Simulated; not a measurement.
# NbKO3, HSE06: a self-consistent calculation at fixed positions

Program: an electronic-structure code (development build), plane waves with its own PAW datasets. The cell is strained, with displaced atoms. It was generated, and needn't be a real material.

## Input

Lengths are in Å, energies in eV and positions fractional. Keys for the starting density, mixing and convergence are left out.

```yaml
crystal:
  lattice:
    - [-2.784738, -0.064894, 2.845081]
    - [-0.019307, -3.964653, 0.070873]
    - [2.817879, -0.037195, 2.878089]
  atoms:
    - { symbol: Nb, position: [0.018448, 0.968632, 0.980116] }
    - { symbol: K, position: [0.530763, 0.48212, 0.532741] }
    - { symbol: O, position: [0.075681, 0.484077, 0.006226] }
    - { symbol: O, position: [0.020738, 0.947734, 0.533584] }
    - { symbol: O, position: [0.518576, 0.964821, 0.947153] }
kpoints:
  mp_grid: { grid: [3, 3, 3], shift: [0, 0, 0] }
magnetization:
  spin_polarized: false
scf:
  occupations: { method: fermi_dirac, width: 0.0413 }
hamiltonian:
  pseudopotentials: { kind: paw }
  xc: hse06
basis:
  ecutwfc: 420
```

## Result

The hybrid ran on the mesh above. Its free energy and density were then corrected to a 5×5×5 mesh, by adding the change that a PBE run showed between the two meshes.

- Free energy: -7799.2685 eV per cell, -1559.8537 eV per atom (its zero depends on the PAW datasets)
- Valence electrons: 40
- k-points at the start of the run: 14
- Spin: not polarised

Electrons near each atom are the smooth valence density's integral over a sphere (radii in Å: Nb 1.40, K 1.40, O 0.95). The spheres may overlap, only waves up to 11 Å⁻¹ are summed, and the values aren't ionic charges.

| Atom | Electrons |
|---|---|
| Nb 1 | 12.10 |
| K 2 | 7.96 |
| O 3 | 5.81 |
| O 4 | 5.84 |
| O 5 | 5.81 |

Long-wave Fourier components of the smooth valence density, as the integral over the cell of the density times exp(-iG·r), in electrons:

| h k l | d, Å | Re | Im |
|---|---|---|---|
| 0 0 1 | 4.027 | 7.29 | 5.00 |
| 1 0 0 | 3.979 | 6.76 | -2.23 |
| 0 1 0 | 3.963 | 6.78 | 3.26 |
| 1 0 1 | 2.860 | 6.04 | -3.41 |
| 1 1 0 | 2.854 | 6.80 | 2.15 |
| 0 1 1 | 2.850 | 5.65 | 3.12 |
| 1 0 -1 | 2.801 | 6.34 | -1.74 |
| 0 1 -1 | 2.799 | 6.86 | -1.43 |
| 1 -1 0 | 2.764 | 6.32 | -1.40 |
| 1 1 1 | 2.360 | -9.49 | 2.12 |
| 1 1 -1 | 2.298 | -9.29 | -0.12 |
| 1 -1 1 | 2.281 | -8.00 | 5.28 |
| 1 -1 -1 | 2.276 | -8.85 | 3.30 |
| 0 0 2 | 2.013 | 14.7 | 0.09 |

This state isn't known to be the ground state.
